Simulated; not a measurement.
# HgBrO6H3, r2SCAN: a self-consistent calculation at fixed positions

Program: an electronic-structure code (development build), plane waves with its own PAW datasets. The cell is a known structure type with other elements put in, at an estimated volume, with no exact symmetry. It was generated, and needn't be a real material.

## Input

Lengths are in Å, energies in eV and positions fractional. Keys for the starting density, mixing and convergence are left out.

```yaml
crystal:
  lattice:
    - [4.65049, 0.0, 0.0]
    - [2.263251, 4.611514, 0.0]
    - [1.271469, 1.90157, 4.921579]
  atoms:
    - { symbol: Hg, position: [0.0, 0.0, 0.0] }
    - { symbol: Br, position: [0.52212, 0.52248, 0.48254] }
    - { symbol: O, position: [0.7799, 0.4264, 0.7348] }
    - { symbol: O, position: [0.5422, 0.89, 0.3179] }
    - { symbol: O, position: [0.5049, 0.1288, 0.6672] }
    - { symbol: H, position: [0.692883, 0.131804, 0.69924] }
    - { symbol: O, position: [0.271, 0.5785, 0.2407] }
    - { symbol: O, position: [0.87, 0.3415, 0.2739] }
    - { symbol: H, position: [0.938767, 0.269294, 0.44834] }
    - { symbol: O, position: [0.1726, 0.6679, 0.7013] }
    - { symbol: H, position: [0.208726, 0.547688, 0.885459] }
kpoints:
  mp_grid: { grid: [4, 4, 4], shift: [0.5, 0.0, 0.5] }
magnetization:
  spin_polarized: false
scf:
  occupations: { method: methfessel_paxton, width: 0.029 }
  lower_state_search: "off"
hamiltonian:
  pseudopotentials: { kind: paw }
  xc: r2scan
basis:
  ecutwfc: 500
```

## Result

- Free energy: -20062.3532 eV per cell, -1823.8503 eV per atom (its zero depends on the PAW datasets)
- Energy extrapolated to zero smearing: -20062.3532 eV per cell
- Valence electrons: 66
- k-points at the start of the run: 32
- Spin: not polarised

Electrons near each atom are the smooth valence density's integral over a sphere (radii in Å: Hg 1.40, Br 1.40, O 0.95, H 0.66). The spheres may overlap, only waves up to 11 Å⁻¹ are summed, and the values aren't ionic charges.

| Atom | Electrons |
|---|---|
| Hg 1 | 18.74 |
| Br 2 | 8.39 |
| O 3 | 5.73 |
| O 4 | 5.64 |
| O 5 | 5.85 |
| H 6 | 1.23 |
| O 7 | 5.72 |
| O 8 | 5.88 |
| H 9 | 1.19 |
| O 10 | 5.90 |
| H 11 | 1.13 |

Long-wave Fourier components of the smooth valence density, as its integral over the cell times exp(-iG·r), in electrons:

| h k l | d, Å | Re | Im |
|---|---|---|---|
| 0 0 1 | 4.922 | 3.87 | -0.05 |
| 0 1 0 | 4.302 | 4.32 | -0.46 |
| 1 0 0 | 4.167 | 8.04 | 1.48 |
| 0 1 1 | 4.040 | 18.7 | 0.72 |
| 1 1 0 | 3.825 | 18.6 | -0.11 |
| 1 1 1 | 3.791 | 7.40 | 1.88 |
| 1 0 1 | 3.281 | 17.7 | -1.21 |
| 1 0 -1 | 3.088 | 18.5 | -2.14 |
| 0 1 -1 | 2.780 | 9.58 | 0.47 |
| 1 1 -1 | 2.585 | 16.3 | -0.60 |
| 0 1 2 | 2.573 | 14.7 | 0.73 |
| 1 1 2 | 2.553 | 16.5 | -1.51 |
| 1 2 1 | 2.545 | 4.68 | 1.30 |
| 1 -1 0 | 2.541 | -5.12 | 2.64 |

This state isn't known to be the ground state.
